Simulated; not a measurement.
# B4LuSm, PBE: a self-consistent calculation at fixed positions

Program: an electronic-structure code (development build), plane waves with its own PAW datasets. The cell is a crystal's, with a point defect. It was generated, and needn't be a real material.

## Input

Lengths are in Å, energies in eV and positions fractional. Keys for the starting density, mixing and convergence are left out.

```yaml
crystal:
  lattice:
    - [3.272776, -0.082338, -3.706535]
    - [-1.615094, 2.887322, 0.081059]
    - [3.148609, 0.059826, 3.597843]
  atoms:
    - { symbol: B, position: [0.426177, 0.660875, 0.913946] }
    - { symbol: B, position: [0.92028, 0.661144, 0.412955] }
    - { symbol: B, position: [0.083322, 0.335213, 0.587131] }
    - { symbol: B, position: [0.591756, 0.326729, 0.092687] }
    - { symbol: Lu, position: [0.008107, 0.019745, 0.012679] }
    - { symbol: Sm, position: [0.507701, 0.991583, 0.493365] }
kpoints:
  mp_grid: { grid: [4, 6, 4], shift: [0.0, 0.5, 0.0] }
magnetization:
  spin_polarized: false
scf:
  occupations: { method: fermi_dirac }
  lower_state_search: "off"
hamiltonian:
  pseudopotentials: { kind: paw }
  xc: pbe
basis:
  ecutwfc: 420
```

## Result

- Free energy: -23599.0934 eV per cell, -3933.1822 eV per atom (its zero depends on the PAW datasets)
- Energy extrapolated to zero smearing: -23598.7731 eV per cell
- Valence electrons: 53
- k-points at the start of the run: 48
- Spin: not polarised

Electrons near each atom are the smooth valence density's integral over a sphere (radii in Å: B 1.15, Lu 1.40, Sm 1.40). The spheres may overlap, only waves up to 11 Å⁻¹ are summed, and the values aren't ionic charges.

| Atom | Electrons |
|---|---|
| B 1 | 3.02 |
| B 2 | 3.08 |
| B 3 | 3.03 |
| B 4 | 3.07 |
| Lu 5 | 23.24 |
| Sm 6 | 14.10 |

Long-wave Fourier components of the smooth valence density, as its integral over the cell times exp(-iG·r), in electrons:

| h k l | d, Å | Re | Im |
|---|---|---|---|
| 1 0 0 | 4.463 | 8.91 | -0.30 |
| 0 0 1 | 4.416 | 8.79 | -2.22 |
| 1 0 -1 | 3.649 | 22.1 | -0.22 |
| 1 -1 0 | 3.068 | 8.49 | 2.17 |
| 0 1 -1 | 2.955 | 8.65 | -0.85 |
| 0 1 0 | 2.880 | 22.2 | -1.72 |
| 1 -1 1 | 2.811 | 21.9 | -0.39 |
| 1 0 1 | 2.796 | 21.9 | -2.09 |
| 1 -1 -1 | 2.304 | 22.1 | 1.19 |
| 2 -1 0 | 2.280 | 21.8 | -0.75 |
| 2 0 -1 | 2.240 | 8.04 | 0.43 |
| 2 0 0 | 2.231 | 21.3 | -2.09 |
| 1 0 -2 | 2.222 | 7.95 | 2.25 |
| 1 1 -1 | 2.220 | 21.1 | -1.53 |

This state isn't known to be the ground state.
